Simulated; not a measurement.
# La4Pb2Zn10, PBE: a self-consistent calculation at fixed positions

Program: an electronic-structure code (development build), plane waves with its own PAW datasets. The cell is a slab in vacuum. It was generated, and needn't be a real material.

## Input

Lengths are in Å, energies in eV and positions fractional. Keys for the starting density, mixing and convergence are left out.

```yaml
crystal:
  lattice:
    - [18.724122, 0.0, 0.0]
    - [0.545954, -8.626772, 0.0]
    - [0.0, 0.0, 18.73933183]
  atoms:
    - { symbol: La, position: [0.583901, 0.430605, 0.49444387] }
    - { symbol: La, position: [0.832923, 0.606474, 0.53527763] }
    - { symbol: La, position: [0.698095, 0.03618, 0.52633815] }
    - { symbol: La, position: [0.944858, 0.98803, 0.46438193] }
    - { symbol: Pb, position: [0.099372, 0.159953, 0.51784591] }
    - { symbol: Pb, position: [0.333376, 0.913434, 0.49328304] }
    - { symbol: Zn, position: [0.128808, 0.619888, 0.45359141] }
    - { symbol: Zn, position: [0.399141, 0.416368, 0.53274237] }
    - { symbol: Zn, position: [0.737813, 0.394409, 0.46262167] }
    - { symbol: Zn, position: [0.014835, 0.652205, 0.48328687] }
    - { symbol: Zn, position: [0.177343, 0.311348, 0.48286366] }
    - { symbol: Zn, position: [0.45119, 0.73082, 0.49505398] }
    - { symbol: Zn, position: [0.221516, 0.766721, 0.54640859] }
    - { symbol: Zn, position: [0.966749, 0.360774, 0.53347398] }
    - { symbol: Zn, position: [0.569632, 0.816927, 0.45504662] }
    - { symbol: Zn, position: [0.323433, 0.213918, 0.46890708] }
kpoints:
  mp_grid: { grid: [1, 2, 1], shift: [0.0, 0.0, 0.0] }
magnetization:
  spin_polarized: false
scf:
  occupations: { method: fermi_dirac }
  lower_state_search: "off"
hamiltonian:
  pseudopotentials: { kind: paw }
  xc: pbe
efield:
  axis: 3
  dipole_correction: true
basis:
  ecutwfc: 420
```

## Result

- Free energy: -81985.9196 eV per cell, -5124.1200 eV per atom (its zero depends on the PAW datasets)
- Energy extrapolated to zero smearing: -81985.4600 eV per cell
- Valence electrons: 192
- k-points at the start of the run: 2
- Spin: not polarised

Electrons near each atom are the smooth valence density's integral over a sphere (radii in Å: La 1.40, Pb 1.40, Zn 1.40). The spheres may overlap, only waves up to 11 Å⁻¹ are summed, and the values aren't ionic charges.

| Atom | Electrons |
|---|---|
| La 1 | 8.13 |
| La 2 | 8.13 |
| La 3 | 8.09 |
| La 4 | 8.11 |
| Pb 5 | 12.26 |
| Pb 6 | 12.07 |
| Zn 7 | 11.08 |
| Zn 8 | 10.91 |
| Zn 9 | 11.06 |
| Zn 10 | 11.15 |
| Zn 11 | 11.46 |
| Zn 12 | 11.09 |
| Zn 13 | 10.91 |
| Zn 14 | 10.95 |
| Zn 15 | 10.97 |
| Zn 16 | 11.03 |

Long-wave Fourier components of the smooth valence density, as its integral over the cell times exp(-iG·r), in electrons:

| h k l | d, Å | Re | Im |
|---|---|---|---|
| 0 0 1 | 18.739 | -185 | -4.08 |
| 1 0 0 | 18.687 | 8.12 | -25.8 |
| 1 0 1 | 13.232 | -7.17 | 27.4 |
| 1 0 -1 | 13.232 | -7.97 | 23.7 |
| 0 0 2 | 9.370 | 167 | 7.81 |
| 2 0 0 | 9.343 | 2.50 | -6.82 |
| 0 1 0 | 8.627 | -17.8 | 3.21 |
| 1 0 2 | 8.376 | 5.28 | -28.0 |
| 1 0 -2 | 8.376 | 6.84 | -21.0 |
| 2 0 1 | 8.362 | -8.25 | 4.44 |
| 2 0 -1 | 8.362 | 2.58 | 8.16 |
| 1 1 0 | 8.028 | -6.27 | -18.9 |
| 0 1 1 | 7.836 | 19.2 | -3.40 |
| 0 1 -1 | 7.836 | 15.4 | -1.93 |

This state isn't known to be the ground state.
